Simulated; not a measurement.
# YBaFe2O5, LDA +U: a self-consistent calculation at fixed positions

Program: an electronic-structure code (development build), plane waves with its own PAW datasets. The cell matches entry 4313215 of the Crystallography Open Database, at 0.975 times its volume per atom.

## Input

Lengths are in Å, energies in eV and positions fractional. Keys for the starting density, mixing and convergence are left out.

```yaml
crystal:
  lattice:
    - [3.898662, 0.0, 0.0]
    - [0.0, 3.884146, 0.0]
    - [0.0, 0.0, 7.504436]
  atoms:
    - { symbol: "Y", position: [0.0, 0.0, 0.5] }
    - { symbol: Ba, position: [0.0, 0.0, 0.0] }
    - { symbol: Fe, position: [0.5, 0.5, 0.26414] }
    - { symbol: Fe, position: [0.5, 0.5, 0.73586] }
    - { symbol: O, position: [0.5, 0.5, 0.0] }
    - { symbol: O, position: [0.5, 0.0, 0.314] }
    - { symbol: O, position: [0.5, 0.0, 0.686] }
    - { symbol: O, position: [0.0, 0.5, 0.3125] }
    - { symbol: O, position: [0.0, 0.5, 0.6875] }
kpoints:
  mp_grid: { grid: [5, 5, 3], shift: [0.5, 0.5, 0.0] }
magnetization:
  spin_polarized: true
scf:
  occupations: { method: fermi_dirac }
hamiltonian:
  pseudopotentials: { kind: paw }
  xc: lda
  hubbard:
    projectors: all-electron-ortho-atomic
    sites: [{ species: Fe, l: d, u_eff: 4.24 }]
    double_counting: amf
basis:
  ecutwfc: 420
```

## Result

- Free energy: -21152.0838 eV per cell, -2350.2315 eV per atom (its zero depends on the PAW datasets)
- Energy extrapolated to zero smearing: -21152.0768 eV per cell
- Valence electrons: 83
- k-points at the start of the run: 38 (the crystal's symmetry wasn't imposed)
- Spin: collinear
- Total spin moment of the cell: about 1.0 μB

Electrons near each atom are the smooth valence density's integral over a sphere (radii in Å: Y 1.40, Ba 1.40, Fe 1.40, O 0.95). The spheres may overlap, only waves up to 11 Å⁻¹ are summed, and the values aren't ionic charges. The spin moments are the program's own, from other spheres that don't overlap.

| Atom | Electrons | Spin moment, μB |
|---|---|---|
| Y 1 | 8.96 | 0.00 |
| Ba 2 | 7.38 | 0.00 |
| Fe 3 | 16.13 | 0.34 |
| Fe 4 | 16.13 | 0.34 |
| O 5 | 5.64 | 0.15 |
| O 6 | 5.68 | 0.03 |
| O 7 | 5.68 | 0.03 |
| O 8 | 5.68 | 0.03 |
| O 9 | 5.68 | 0.03 |

Long-wave Fourier components of the smooth valence density, as the integral over the cell of the density times exp(-iG·r), in electrons:

| h k l | d, Å | Re | Im |
|---|---|---|---|
| 0 0 1 | 7.504 | -7.06 | 0.00 |
| 1 0 0 | 3.899 | -18.7 | 0.01 |
| 0 1 0 | 3.884 | -18.7 | 0.00 |
| 0 0 2 | 3.752 | -22.4 | 0.00 |
| 1 0 1 | 3.460 | -4.46 | 0.00 |
| 1 0 -1 | 3.460 | -4.46 | 0.00 |
| 0 1 1 | 3.450 | -4.63 | 0.00 |
| 0 1 -1 | 3.450 | -4.62 | 0.00 |
| 1 1 0 | 2.752 | 16.4 | -0.01 |
| 1 -1 0 | 2.752 | 16.4 | -0.01 |
| 1 0 2 | 2.704 | 24.1 | -0.01 |
| 1 0 -2 | 2.704 | 24.1 | -0.01 |
| 0 1 2 | 2.699 | 24.3 | 0.00 |
| 0 1 -2 | 2.699 | 24.2 | 0.00 |

This state isn't known to be the ground state.
